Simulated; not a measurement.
# Pr3InONSnCa3, a composed functional +U: a self-consistent calculation at fixed positions

Program: an electronic-structure code (development build), plane waves with its own PAW datasets. The cell is a stack of two films. It was generated, and needn't be a real material.

## Input

Lengths are in Å, energies in eV and positions fractional. Keys for the starting density, mixing and convergence are left out.

```yaml
crystal:
  lattice:
    - [4.984114, 0.051205, -0.01667]
    - [0.051205, 4.913633, -0.018256]
    - [-0.03379, -0.037005, 10.072815]
  atoms:
    - { symbol: Pr, position: [0.749083, 0.763051, 0.126931] }
    - { symbol: Pr, position: [0.26857, 0.73114, 0.373482] }
    - { symbol: Pr, position: [0.731935, 0.258778, 0.371267] }
    - { symbol: In, position: [0.274995, 0.255133, 0.121608] }
    - { symbol: O, position: [0.779776, 0.753469, 0.379814] }
    - { symbol: "N", position: [0.501784, 0.447587, 0.873046] }
    - { symbol: Sn, position: [0.027679, 0.953808, 0.625782] }
    - { symbol: Ca, position: [0.015299, 0.460575, 0.63178] }
    - { symbol: Ca, position: [0.981744, 0.959199, 0.871339] }
    - { symbol: Ca, position: [0.511712, 0.97291, 0.636329] }
kpoints:
  mp_grid: { grid: [4, 4, 2], shift: [0.5, 0.5, 0.0] }
magnetization:
  spin_polarized: false
scf:
  occupations: { method: fermi_dirac }
hamiltonian:
  pseudopotentials: { kind: paw }
  xc: { exchange: r2scan, correlation: pbe }
  hubbard:
    projectors: all-electron-ortho-atomic
    sites: [{ species: Pr, l: f, u_eff: 4.22 }]
basis:
  ecutwfc: 500
```

## Result

- Free energy: -38899.1494 eV per cell, -3889.9149 eV per atom (its zero depends on the PAW datasets)
- Energy extrapolated to zero smearing: -38899.0370 eV per cell
- Valence electrons: 107
- k-points at the start of the run: 16
- Spin: not polarised

Electrons near each atom are the smooth valence density's integral over a sphere (radii in Å: Pr 1.40, In 1.40, O 0.95, N 1.02, Sn 1.40, Ca 1.40). The spheres may overlap, only waves up to 11 Å⁻¹ are summed, and the values aren't ionic charges.

| Atom | Electrons |
|---|---|
| Pr 1 | 10.37 |
| Pr 2 | 10.53 |
| Pr 3 | 10.51 |
| In 4 | 11.43 |
| O 5 | 5.70 |
| N 6 | 4.30 |
| Sn 7 | 13.17 |
| Ca 8 | 8.90 |
| Ca 9 | 8.60 |
| Ca 10 | 8.86 |

Eigenvalues of the Hubbard occupation matrices (for one spin):

- Pr 1 4f: 0.00 0.00 0.01 0.01 0.01 0.01 0.99
- Pr 2 4f: 0.00 0.01 0.01 0.01 0.01 0.02 0.99
- Pr 3 4f: 0.00 0.01 0.01 0.01 0.01 0.02 0.99

Long-wave Fourier components of the smooth valence density, as its integral over the cell times exp(-iG·r), in electrons:

| h k l | d, Å | Re | Im |
|---|---|---|---|
| 0 0 1 | 10.072 | -15.5 | -4.48 |
| 0 0 2 | 5.036 | -2.50 | -10.6 |
| 1 0 0 | 4.983 | 11.4 | 2.73 |
| 0 1 0 | 4.913 | 13.0 | 6.95 |
| 1 0 -1 | 4.478 | -9.96 | -14.2 |
| 1 0 1 | 4.455 | -2.60 | 8.58 |
| 0 1 -1 | 4.428 | -4.57 | -17.1 |
| 0 1 1 | 4.403 | -3.63 | 3.67 |
| 1 0 -2 | 3.554 | 9.23 | 5.82 |
| 1 1 0 | 3.535 | 0.32 | 6.55 |
| 1 0 2 | 3.531 | -8.92 | -6.86 |
| 0 1 -2 | 3.530 | 4.12 | 7.93 |
| 0 1 2 | 3.504 | -5.47 | -8.31 |
| 1 -1 0 | 3.463 | 12.9 | -3.60 |

This state isn't known to be the ground state.
